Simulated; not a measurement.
# H4Co4O8, PBE: a self-consistent calculation at fixed positions

Program: an electronic-structure code (development build), plane waves with its own PAW datasets. The cell is a known structure type with other elements put in, at an estimated volume. It was generated, and needn't be a real material.

## Input

Lengths are in Å, energies in eV and positions fractional. Keys for the starting density, mixing and convergence are left out.

```yaml
crystal:
  lattice:
    - [3.05250973, 0.0, 0.0]
    - [1.52625487, -6.23968813, 0.0]
    - [0.0, 0.0, -7.72105344]
  atoms:
    - { symbol: H, position: [0.0, 0.0, 0.0] }
    - { symbol: H, position: [0.0, 0.0, 0.5] }
    - { symbol: H, position: [0.0, 0.0, 0.25] }
    - { symbol: H, position: [0.0, 0.0, 0.75] }
    - { symbol: Co, position: [0.325, 0.35, 0.375] }
    - { symbol: Co, position: [0.325, 0.35, 0.875] }
    - { symbol: Co, position: [0.675, 0.65, 0.125] }
    - { symbol: Co, position: [0.675, 0.65, 0.625] }
    - { symbol: O, position: [0.706, 0.588, 0.375] }
    - { symbol: O, position: [0.706, 0.588, 0.875] }
    - { symbol: O, position: [0.294, 0.412, 0.125] }
    - { symbol: O, position: [0.294, 0.412, 0.625] }
    - { symbol: O, position: [0.925, 0.15, 0.375] }
    - { symbol: O, position: [0.925, 0.15, 0.875] }
    - { symbol: O, position: [0.075, 0.85, 0.125] }
    - { symbol: O, position: [0.075, 0.85, 0.625] }
kpoints:
  mp_grid: { grid: [6, 3, 3], shift: [0.5, 0.0, 0.0] }
magnetization:
  spin_polarized: true
scf:
  occupations: { method: fermi_dirac, width: 0.0195 }
hamiltonian:
  pseudopotentials: { kind: paw }
  xc: pbe
basis:
  ecutwfc: 420
```

## Result

- Free energy: -25100.7214 eV per cell, -1568.7951 eV per atom (its zero depends on the PAW datasets)
- Energy extrapolated to zero smearing: -25100.7213 eV per cell
- Valence electrons: 120
- k-points at the start of the run: 27 (the crystal's symmetry wasn't imposed)
- Spin: collinear, with every site's spin moment under 0.01 μB

Electrons near each atom are the smooth valence density's integral over a sphere (radii in Å: H 0.66, Co 1.39, O 0.95). The spheres may overlap, only waves up to 11 Å⁻¹ are summed, and the values aren't ionic charges.

| Atom | Electrons |
|---|---|
| H 1 | 0.62 |
| H 2 | 0.62 |
| H 3 | 0.62 |
| H 4 | 0.62 |
| Co 5 | 17.05 |
| Co 6 | 17.05 |
| Co 7 | 17.05 |
| Co 8 | 17.05 |
| O 9 | 5.58 |
| O 10 | 5.58 |
| O 11 | 5.58 |
| O 12 | 5.58 |
| O 13 | 5.66 |
| O 14 | 5.66 |
| O 15 | 5.66 |
| O 16 | 5.66 |

Long-wave Fourier components of the smooth valence density, as the integral over the cell of the density times exp(-iG·r), in electrons:

| h k l | d, Å | Re | Im |
|---|---|---|---|
| 0 1 0 | 6.240 | -39.2 | 0.00 |
| 0 1 2 | 3.283 | 47.2 | 0.00 |
| 0 1 -2 | 3.283 | -47.2 | 0.00 |
| 0 2 0 | 3.120 | -11.1 | 0.00 |
| 1 1 0 | 2.965 | -9.51 | 0.00 |
| 1 0 0 | 2.965 | -9.51 | 0.00 |
| 1 2 0 | 2.461 | 59.1 | 0.00 |
| 1 -1 0 | 2.461 | 59.1 | 0.00 |
| 0 2 2 | 2.426 | -14.4 | 0.00 |
| 0 2 -2 | 2.426 | 14.4 | 0.00 |
| 1 1 2 | 2.352 | -18.1 | 0.00 |
| 1 1 -2 | 2.352 | 18.1 | 0.00 |
| 1 0 2 | 2.352 | 18.1 | 0.00 |
| 1 0 -2 | 2.352 | -18.1 | 0.00 |

This state isn't known to be the ground state.
